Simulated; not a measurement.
# Na2C4Ag2N4, a composed functional: a self-consistent calculation at fixed positions

Program: an electronic-structure code (development build), plane waves with its own PAW datasets. The cell matches entry 2020359 of the Crystallography Open Database, at 1.036 times its volume per atom.

## Input

Lengths are in Å, energies in eV and positions fractional. Keys for the starting density, mixing and convergence are left out.

```yaml
crystal:
  lattice:
    - [0.0, 3.754658, 0.0]
    - [3.325554, -1.877329, 0.0]
    - [0.627959, 0.0, -17.543565]
  atoms:
    - { symbol: Na, position: [0.9611, 0.0, 0.25] }
    - { symbol: Na, position: [0.0389, 0.0, 0.75] }
    - { symbol: C, position: [0.8008, 0.3862, 0.8911] }
    - { symbol: C, position: [0.4146, 0.6138, 0.6089] }
    - { symbol: C, position: [0.1992, 0.6138, 0.1089] }
    - { symbol: C, position: [0.5854, 0.3862, 0.3911] }
    - { symbol: Ag, position: [0.5, 0.5, 0.5] }
    - { symbol: Ag, position: [0.0, 0.5, 0.0] }
    - { symbol: "N", position: [0.693, 0.3216, 0.8282] }
    - { symbol: "N", position: [0.3714, 0.6784, 0.6718] }
    - { symbol: "N", position: [0.307, 0.6784, 0.1718] }
    - { symbol: "N", position: [0.6286, 0.3216, 0.3282] }
kpoints:
  mp_grid: { grid: [6, 5, 1], shift: [0.0, 0.5, 0.5] }
magnetization:
  spin_polarized: false
scf:
  occupations: { method: fermi_dirac }
  lower_state_search: "off"
hamiltonian:
  pseudopotentials: { kind: paw }
  xc: { exchange: r2scan, correlation: pbesol }
basis:
  ecutwfc: 500
```

## Result

- Free energy: -20759.6745 eV per cell, -1729.9729 eV per atom (its zero depends on the PAW datasets)
- Energy extrapolated to zero smearing: -20759.6745 eV per cell
- Valence electrons: 92
- k-points at the start of the run: 16
- Spin: not polarised

Electrons near each atom are the smooth valence density's integral over a sphere (radii in Å: Na 1.40, C 1.06, Ag 1.40, N 1.02). The spheres may overlap, only waves up to 11 Å⁻¹ are summed, and the values aren't ionic charges.

| Atom | Electrons |
|---|---|
| Na 1 | 8.21 |
| Na 2 | 8.21 |
| C 3 | 4.60 |
| C 4 | 4.60 |
| C 5 | 4.60 |
| C 6 | 4.60 |
| Ag 7 | 18.23 |
| Ag 8 | 18.23 |
| N 9 | 5.34 |
| N 10 | 5.34 |
| N 11 | 5.34 |
| N 12 | 5.34 |

Long-wave Fourier components of the smooth valence density, as its integral over the cell times exp(-iG·r), in electrons:

| h k l | d, Å | Re | Im |
|---|---|---|---|
| 0 0 2 | 8.772 | 11.2 | 0.00 |
| 0 0 4 | 4.386 | 28.4 | 0.00 |
| 0 1 0 | 3.323 | -27.2 | 0.00 |
| 1 0 0 | 3.269 | 3.03 | 0.00 |
| 1 -1 0 | 3.269 | 3.03 | 0.00 |
| 1 0 1 | 3.224 | 32.8 | 0.00 |
| 1 -1 -1 | 3.224 | -32.8 | 0.00 |
| 1 0 -1 | 3.204 | 31.4 | 0.00 |
| 1 -1 1 | 3.204 | -31.4 | 0.00 |
| 0 1 2 | 3.145 | -21.1 | 0.00 |
| 1 0 2 | 3.081 | -25.7 | 0.00 |
| 1 -1 -2 | 3.081 | -25.7 | 0.00 |
| 0 1 -2 | 3.072 | -53.6 | 0.00 |
| 1 0 -2 | 3.046 | 6.58 | 0.00 |

This state isn't known to be the ground state.
